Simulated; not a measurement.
# Mn2F8Sr2, a composed functional: a self-consistent calculation at fixed positions

Program: an electronic-structure code (development build), plane waves with its own PAW datasets. The cell is a known structure type with other elements put in, at an estimated volume. It was generated, and needn't be a real material.

## Input

Lengths are in Å, energies in eV and positions fractional. Keys for the starting density, mixing and convergence are left out.

```yaml
crystal:
  lattice:
    - [0.0, 5.72664557, 0.0]
    - [5.72664557, 0.0, 0.0]
    - [2.86332278, 2.86332278, -5.51163162]
  atoms:
    - { symbol: Mn, position: [0.5, 0.0, 0.0] }
    - { symbol: Mn, position: [0.0, 0.5, 0.0] }
    - { symbol: F, position: [0.8043, 0.3043, 0.752] }
    - { symbol: F, position: [0.3043, 0.4437, 0.752] }
    - { symbol: F, position: [0.4437, 0.9437, 0.752] }
    - { symbol: F, position: [0.9437, 0.8043, 0.752] }
    - { symbol: F, position: [0.6957, 0.5563, 0.248] }
    - { symbol: F, position: [0.1957, 0.6957, 0.248] }
    - { symbol: F, position: [0.0563, 0.1957, 0.248] }
    - { symbol: F, position: [0.5563, 0.0563, 0.248] }
    - { symbol: Sr, position: [0.25, 0.25, 0.5] }
    - { symbol: Sr, position: [0.75, 0.75, 0.5] }
kpoints:
  mp_grid: { grid: [4, 4, 3], shift: [0.0, 0.0, 0.0] }
magnetization:
  spin_polarized: false
scf:
  occupations: { method: fermi_dirac }
  lower_state_search: "off"
hamiltonian:
  pseudopotentials: { kind: paw }
  xc: { exchange: r2scan, correlation: pbe }
basis:
  ecutwfc: 500
```

## Result

- Free energy: -21405.3318 eV per cell, -1783.7777 eV per atom (its zero depends on the PAW datasets)
- Energy extrapolated to zero smearing: -21405.1380 eV per cell
- Valence electrons: 106
- k-points at the start of the run: 17
- Spin: not polarised

Electrons near each atom are the smooth valence density's integral over a sphere (radii in Å: Mn 1.40, F 0.96, Sr 1.40). The spheres may overlap, only waves up to 11 Å⁻¹ are summed, and the values aren't ionic charges.

| Atom | Electrons |
|---|---|
| Mn 1 | 14.34 |
| Mn 2 | 14.34 |
| F 3 | 6.76 |
| F 4 | 6.76 |
| F 5 | 6.76 |
| F 6 | 6.76 |
| F 7 | 6.76 |
| F 8 | 6.76 |
| F 9 | 6.76 |
| F 10 | 6.76 |
| Sr 11 | 8.01 |
| Sr 12 | 8.01 |

Long-wave Fourier components of the smooth valence density, as its integral over the cell times exp(-iG·r), in electrons:

| h k l | d, Å | Re | Im |
|---|---|---|---|
| 0 0 1 | 5.512 | 11.7 | 0.00 |
| 1 1 1 | 4.049 | -20.4 | 0.00 |
| 1 -1 0 | 4.049 | -20.4 | 0.00 |
| 1 1 0 | 3.263 | -32.0 | 0.00 |
| 1 1 2 | 3.263 | -32.0 | 0.00 |
| 1 -1 1 | 3.263 | -32.0 | 0.00 |
| 1 -1 -1 | 3.263 | -32.0 | 0.00 |
| 0 2 1 | 2.863 | 1.32 | 0.00 |
| 2 0 1 | 2.863 | 1.32 | 0.00 |
| 0 0 2 | 2.756 | -14.3 | 0.00 |
| 0 2 0 | 2.541 | 10.8 | 0.00 |
| 0 2 2 | 2.541 | 10.8 | 0.00 |
| 2 0 0 | 2.541 | 10.8 | 0.00 |
| 2 0 2 | 2.541 | 10.8 | 0.00 |

This state isn't known to be the ground state.
